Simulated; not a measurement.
# Bi2N6Al2, a composed functional: a self-consistent calculation at fixed positions

Program: an electronic-structure code (development build), plane waves with its own PAW datasets. The cell is a known structure type with other elements put in, at an estimated volume. It was generated, and needn't be a real material.

## Input

Lengths are in Å, energies in eV and positions fractional. Keys for the starting density, mixing and convergence are left out.

```yaml
crystal:
  lattice:
    - [2.725815, 4.721245, 0.0]
    - [-2.725815, 4.721245, 0.0]
    - [0.0, -3.147497, 4.527711]
  atoms:
    - { symbol: Bi, position: [0.0, 0.0, 0.0] }
    - { symbol: Bi, position: [0.5, 0.5, 0.5] }
    - { symbol: "N", position: [0.4907, 0.4354, 0.8743] }
    - { symbol: "N", position: [0.9482, 0.4907, 0.8743] }
    - { symbol: "N", position: [0.4354, 0.9482, 0.8743] }
    - { symbol: "N", position: [0.4482, 0.9354, 0.3743] }
    - { symbol: "N", position: [0.9354, 0.9907, 0.3743] }
    - { symbol: "N", position: [0.9907, 0.4482, 0.3743] }
    - { symbol: Al, position: [0.2222, 0.2222, 0.6666] }
    - { symbol: Al, position: [0.7222, 0.7222, 0.1666] }
kpoints:
  mp_grid: { grid: [2, 2, 2], shift: [0, 0, 0] }
magnetization:
  spin_polarized: false
scf:
  occupations: { method: cold, width: 0.0949 }
hamiltonian:
  pseudopotentials: { kind: paw }
  xc:
    exchange: pbe
    correlation: pbe
    exx: { coeff: 0.449, omega: 0.117 }
basis:
  ecutwfc: 420
```

## Result

The hybrid ran on the mesh above. Its free energy and density were then corrected to a 4×4×4 mesh, by adding the change that a PBE run showed between the two meshes.

- Free energy: -28173.7558 eV per cell, -2817.3756 eV per atom (its zero depends on the PAW datasets)
- Valence electrons: 66
- k-points at the start of the run: 4
- Spin: not polarised

Electrons near each atom are the smooth valence density's integral over a sphere (radii in Å: Bi 1.40, N 1.02, Al 1.40). The spheres may overlap, only waves up to 11 Å⁻¹ are summed, and the values aren't ionic charges.

| Atom | Electrons |
|---|---|
| Bi 1 | 12.72 |
| Bi 2 | 12.72 |
| N 3 | 4.79 |
| N 4 | 4.79 |
| N 5 | 4.79 |
| N 6 | 4.79 |
| N 7 | 4.79 |
| N 8 | 4.79 |
| Al 9 | 3.88 |
| Al 10 | 3.88 |

Long-wave Fourier components of the smooth valence density, as its integral over the cell times exp(-iG·r), in electrons:

| h k l | d, Å | Re | Im |
|---|---|---|---|
| 1 1 0 | 3.877 | 11.2 | -5.50 |
| 0 1 -1 | 3.877 | 11.2 | 5.50 |
| 1 0 -1 | 3.877 | 11.2 | 5.50 |
| 0 1 1 | 2.757 | 11.1 | -4.43 |
| 1 0 1 | 2.757 | 11.1 | -4.43 |
| 1 1 -2 | 2.757 | 11.1 | 4.43 |
| 1 2 -1 | 2.726 | 8.55 | 0.00 |
| 2 1 -1 | 2.726 | 8.55 | 0.00 |
| 1 -1 0 | 2.726 | 8.55 | 0.00 |
| 1 2 0 | 2.335 | 2.54 | -2.61 |
| 2 1 0 | 2.335 | -2.54 | 2.61 |
| 1 2 -2 | 2.335 | -2.54 | -2.61 |
| 1 -1 1 | 2.335 | 2.54 | -2.61 |
| 1 -1 -1 | 2.335 | -2.54 | -2.61 |

This state isn't known to be the ground state.
